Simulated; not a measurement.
# CsF6Nb, PBE with spin-orbit coupling: a self-consistent calculation at fixed positions

Program: an electronic-structure code (development build), plane waves with its own PAW datasets. The cell is strained, with displaced atoms. It was generated, and needn't be a real material.

## Input

Lengths are in Å, energies in eV and positions fractional. Keys for the starting density, mixing and convergence are left out.

```yaml
crystal:
  lattice:
    - [3.931686, 2.298916, 2.786606]
    - [-3.780684, 2.140908, 2.700194]
    - [-0.061338, -4.358219, 2.675291]
  atoms:
    - { symbol: Cs, position: [0.004169, 0.006732, 0.005619] }
    - { symbol: F, position: [0.207717, 0.592817, 0.294066] }
    - { symbol: F, position: [0.29086, 0.20319, 0.582044] }
    - { symbol: F, position: [0.598039, 0.311918, 0.209467] }
    - { symbol: F, position: [0.798728, 0.419362, 0.690124] }
    - { symbol: F, position: [0.705117, 0.797094, 0.427365] }
    - { symbol: F, position: [0.416632, 0.687752, 0.781817] }
    - { symbol: Nb, position: [0.503752, 0.486862, 0.496224], spin: 1, spin_axis: [-0.01199, -0.85218, 0.52311] }
kpoints:
  mp_grid: { grid: [4, 4, 4], shift: [0.5, 0.0, 0.5] }
magnetization:
  noncollinear: true
  spin_orbit: true
scf:
  occupations: { method: fermi_dirac }
hamiltonian:
  pseudopotentials: { kind: paw_fr }
  xc: pbe
basis:
  ecutwfc: 420
```

## Result

- Free energy: -15086.8385 eV per cell, -1885.8548 eV per atom (its zero depends on the PAW datasets)
- Energy extrapolated to zero smearing: -15086.8385 eV per cell
- Valence electrons: 64
- k-points at the start of the run: 64
- Spin: spinor wavefunctions, with every site's spin moment under 0.01 μB

Electrons near each atom are the smooth valence density's integral over a sphere (radii in Å: Cs 1.40, F 0.96, Nb 1.40). The spheres may overlap, only waves up to 11 Å⁻¹ are summed, and the values aren't ionic charges.

| Atom | Electrons |
|---|---|
| Cs 1 | 6.71 |
| F 2 | 6.73 |
| F 3 | 6.75 |
| F 4 | 6.79 |
| F 5 | 6.77 |
| F 6 | 6.74 |
| F 7 | 6.77 |
| Nb 8 | 12.86 |

Long-wave Fourier components of the smooth valence density, as its integral over the cell times exp(-iG·r), in electrons:

| h k l | d, Å | Re | Im |
|---|---|---|---|
| 1 0 0 | 5.286 | -14.5 | 0.44 |
| 0 1 0 | 5.078 | -16.0 | -0.54 |
| 0 0 1 | 5.070 | -16.5 | -0.24 |
| 1 0 -1 | 3.878 | 11.3 | -0.51 |
| 1 -1 0 | 3.853 | 11.7 | -0.64 |
| 0 1 -1 | 3.744 | 11.0 | 0.13 |
| 1 1 0 | 3.497 | 12.3 | -0.57 |
| 1 0 1 | 3.474 | 11.7 | -0.83 |
| 0 1 1 | 3.450 | 10.9 | 0.18 |
| 1 -1 -1 | 3.095 | -8.89 | -0.06 |
| 1 1 -1 | 3.070 | -9.04 | 1.52 |
| 1 -1 1 | 3.041 | -10.4 | 1.47 |
| 1 1 1 | 2.720 | 22.1 | -1.11 |
| 2 0 0 | 2.643 | -5.12 | -0.66 |

This state isn't known to be the ground state.
